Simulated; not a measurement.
# Ga2CdS4, a composed functional: a self-consistent calculation at fixed positions

Program: an electronic-structure code (development build), plane waves with its own PAW datasets. The cell is strained, with displaced atoms. It was generated, and needn't be a real material.

## Input

Lengths are in Å, energies in eV and positions fractional. Keys for the starting density, mixing and convergence are left out.

```yaml
crystal:
  lattice:
    - [0.023381, 5.590624, -0.025458]
    - [5.487122, 0.023381, -0.016932]
    - [2.770547, 2.83, -5.195777]
  atoms:
    - { symbol: Ga, position: [0.500411, 0.499022, 0.01918] }
    - { symbol: Ga, position: [0.726999, 0.233906, 0.516737] }
    - { symbol: Cd, position: [0.957889, 0.970205, 0.02295] }
    - { symbol: S, position: [0.40904, 0.439026, 0.705696] }
    - { symbol: S, position: [0.58506, 0.094792, 0.282977] }
    - { symbol: S, position: [0.881653, 0.88952, 0.688412] }
    - { symbol: S, position: [0.167062, 0.62378, 0.255594] }
kpoints:
  mp_grid: { grid: [2, 2, 2], shift: [0, 0, 0] }
magnetization:
  spin_polarized: false
scf:
  occupations: { method: fermi_dirac }
hamiltonian:
  pseudopotentials: { kind: paw }
  xc:
    exchange: pbe
    correlation: pbe
    exx: { coeff: 0.161, omega: 0.153 }
basis:
  ecutwfc: 420
```

## Result

The hybrid ran on the mesh above. Its free energy and density were then corrected to a 4×4×4 mesh, by adding the change that a PBE run showed between the two meshes.

- Free energy: -19437.2591 eV per cell, -2776.7513 eV per atom (its zero depends on the PAW datasets)
- Valence electrons: 70
- k-points at the start of the run: 8
- Spin: not polarised

Electrons near each atom are the smooth valence density's integral over a sphere (radii in Å: Ga 1.40, Cd 1.40, S 1.32). The spheres may overlap, only waves up to 11 Å⁻¹ are summed, and the values aren't ionic charges.

| Atom | Electrons |
|---|---|
| Ga 1 | 12.18 |
| Ga 2 | 12.24 |
| Cd 3 | 18.76 |
| S 4 | 5.29 |
| S 5 | 5.39 |
| S 6 | 5.43 |
| S 7 | 5.38 |

Long-wave Fourier components of the smooth valence density, as the integral over the cell of the density times exp(-iG·r), in electrons:

| h k l | d, Å | Re | Im |
|---|---|---|---|
| 0 0 1 | 5.174 | 12.8 | -2.99 |
| 1 0 1 | 4.937 | 4.64 | -7.45 |
| 1 0 0 | 4.900 | 1.65 | 14.2 |
| 0 1 1 | 4.860 | 4.86 | 11.4 |
| 0 1 0 | 4.836 | 6.48 | -5.99 |
| 1 1 1 | 3.932 | 14.9 | 2.18 |
| 1 -1 0 | 3.900 | 15.5 | 2.35 |
| 1 1 2 | 3.147 | 32.6 | -10.4 |
| 1 -1 1 | 3.117 | 30.8 | 7.97 |
| 1 1 0 | 3.115 | 32.0 | 18.7 |
| 1 -1 -1 | 3.111 | 30.5 | -5.55 |
| 1 0 2 | 2.947 | 6.57 | 10.6 |
| 0 1 2 | 2.928 | 5.08 | -8.20 |
| 1 0 -1 | 2.924 | 7.06 | -5.33 |

This state isn't known to be the ground state.
